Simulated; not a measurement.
# Sn2Cu2Ca2, HSE06: a self-consistent calculation at fixed positions

Program: an electronic-structure code (development build), plane waves with its own PAW datasets. The cell is a known structure type with other elements put in, at an estimated volume. It was generated, and needn't be a real material.

## Input

Lengths are in Å, energies in eV and positions fractional. Keys for the starting density, mixing and convergence are left out.

```yaml
crystal:
  lattice:
    - [4.51958051, 0.0, 0.0]
    - [0.0, 4.51958051, 0.0]
    - [0.0, 0.0, 7.55847163]
  atoms:
    - { symbol: Sn, position: [0.25, 0.25, 0.7285] }
    - { symbol: Sn, position: [0.75, 0.75, 0.2715] }
    - { symbol: Cu, position: [0.75, 0.25, 0.5] }
    - { symbol: Cu, position: [0.25, 0.75, 0.5] }
    - { symbol: Ca, position: [0.25, 0.25, 0.1678] }
    - { symbol: Ca, position: [0.75, 0.75, 0.8322] }
kpoints:
  mp_grid: { grid: [2, 2, 1], shift: [0, 0, 0] }
magnetization:
  spin_polarized: false
scf:
  occupations: { method: fermi_dirac }
hamiltonian:
  pseudopotentials: { kind: paw }
  xc: hse06
basis:
  ecutwfc: 420
```

## Result

The hybrid ran on the mesh above. Its free energy and density were then corrected to a 4×4×3 mesh, by adding the change that a PBE run showed between the two meshes.

- Free energy: -28942.7025 eV per cell, -4823.7837 eV per atom (its zero depends on the PAW datasets)
- Valence electrons: 86
- k-points at the start of the run: 3
- Spin: not polarised

Electrons near each atom are the smooth valence density's integral over a sphere (radii in Å: Sn 1.40, Cu 1.40, Ca 1.40). The spheres may overlap, only waves up to 11 Å⁻¹ are summed, and the values aren't ionic charges.

| Atom | Electrons |
|---|---|
| Sn 1 | 12.27 |
| Sn 2 | 12.27 |
| Cu 3 | 18.29 |
| Cu 4 | 18.29 |
| Ca 5 | 8.34 |
| Ca 6 | 8.34 |

Long-wave Fourier components of the smooth valence density, as its integral over the cell times exp(-iG·r), in electrons:

| h k l | d, Å | Re | Im |
|---|---|---|---|
| 0 0 1 | 7.559 | -31.0 | 0.00 |
| 0 1 1 | 3.879 | 8.01 | 0.00 |
| 0 1 -1 | 3.879 | -8.01 | 0.00 |
| 1 0 1 | 3.879 | 8.01 | 0.00 |
| 1 0 -1 | 3.879 | -8.01 | 0.00 |
| 0 0 2 | 3.779 | 6.27 | 0.00 |
| 1 1 0 | 3.196 | 1.22 | 0.00 |
| 1 -1 0 | 3.196 | -1.22 | 0.00 |
| 1 1 1 | 2.943 | -32.3 | 0.00 |
| 1 1 -1 | 2.943 | -32.3 | 0.00 |
| 1 -1 1 | 2.943 | 32.3 | 0.00 |
| 1 -1 -1 | 2.943 | 32.3 | 0.00 |
| 0 1 2 | 2.899 | -13.4 | 0.00 |
| 0 1 -2 | 2.899 | 13.4 | 0.00 |

This state isn't known to be the ground state.
